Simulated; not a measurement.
# K2MnSe2O6, a composed functional: a self-consistent calculation at fixed positions

Program: an electronic-structure code (development build), plane waves with its own PAW datasets. The cell is strained, with displaced atoms. It was generated, and needn't be a real material.

## Input

Lengths are in Å, energies in eV and positions fractional. Keys for the starting density, mixing and convergence are left out.

```yaml
crystal:
  lattice:
    - [2.793801, 4.829821, 0.058547]
    - [-2.94327, 4.916117, 0.069195]
    - [0.038023, -3.166917, 6.295869]
  atoms:
    - { symbol: K, position: [0.194646, 0.191027, 0.593493] }
    - { symbol: K, position: [0.807145, 0.750169, 0.397092] }
    - { symbol: Mn, position: [0.994438, 0.995172, 0.974245] }
    - { symbol: Se, position: [0.621166, 0.599541, 0.86346] }
    - { symbol: Se, position: [0.396365, 0.377327, 0.107337] }
    - { symbol: O, position: [0.746564, 0.286897, 0.769269] }
    - { symbol: O, position: [0.749838, 0.775093, 0.791238] }
    - { symbol: O, position: [0.271253, 0.765881, 0.79211] }
    - { symbol: O, position: [0.230723, 0.718258, 0.211439] }
    - { symbol: O, position: [0.788266, 0.256941, 0.277668] }
    - { symbol: O, position: [0.251725, 0.226608, 0.206725] }
kpoints:
  mp_grid: { grid: [4, 4, 3], shift: [0.0, 0.5, 0.0] }
magnetization:
  spin_polarized: false
scf:
  occupations: { method: fermi_dirac }
  lower_state_search: "off"
hamiltonian:
  pseudopotentials: { kind: paw }
  xc: { exchange: { b88: 0.41, rpbe: 0.59 }, correlation: vwn5 }
basis:
  ecutwfc: 420
```

## Result

- Free energy: -21545.2928 eV per cell, -1958.6630 eV per atom (its zero depends on the PAW datasets)
- Energy extrapolated to zero smearing: -21545.1697 eV per cell
- Valence electrons: 101
- k-points at the start of the run: 24
- Spin: not polarised

Electrons near each atom are the smooth valence density's integral over a sphere (radii in Å: K 1.40, Mn 1.40, Se 1.40, O 0.95). The spheres may overlap, only waves up to 11 Å⁻¹ are summed, and the values aren't ionic charges.

| Atom | Electrons |
|---|---|
| K 1 | 7.86 |
| K 2 | 7.85 |
| Mn 3 | 14.27 |
| Se 4 | 17.44 |
| Se 5 | 15.85 |
| O 6 | 5.98 |
| O 7 | 5.74 |
| O 8 | 5.85 |
| O 9 | 5.74 |
| O 10 | 5.56 |
| O 11 | 5.62 |

Long-wave Fourier components of the smooth valence density, as its integral over the cell times exp(-iG·r), in electrons:

| h k l | d, Å | Re | Im |
|---|---|---|---|
| 0 0 1 | 6.337 | 27.0 | 3.58 |
| 0 1 0 | 4.863 | -5.39 | -0.60 |
| 1 0 0 | 4.737 | -1.58 | 1.56 |
| 1 1 -1 | 4.689 | 1.78 | 0.69 |
| 0 1 -1 | 4.402 | 10.6 | -0.78 |
| 1 1 0 | 4.381 | 15.3 | -3.18 |
| 1 0 -1 | 4.322 | 8.92 | -1.14 |
| 0 1 1 | 3.476 | -16.4 | 2.70 |
| 1 0 1 | 3.422 | -18.8 | -3.64 |
| 1 1 -2 | 3.358 | -18.9 | -0.28 |
| 0 0 2 | 3.168 | -10.4 | 6.57 |
| 1 1 1 | 3.035 | 37.4 | 6.61 |
| 0 1 -2 | 3.005 | 35.1 | -2.80 |
| 1 0 -2 | 2.984 | 38.5 | -7.07 |

This state isn't known to be the ground state.
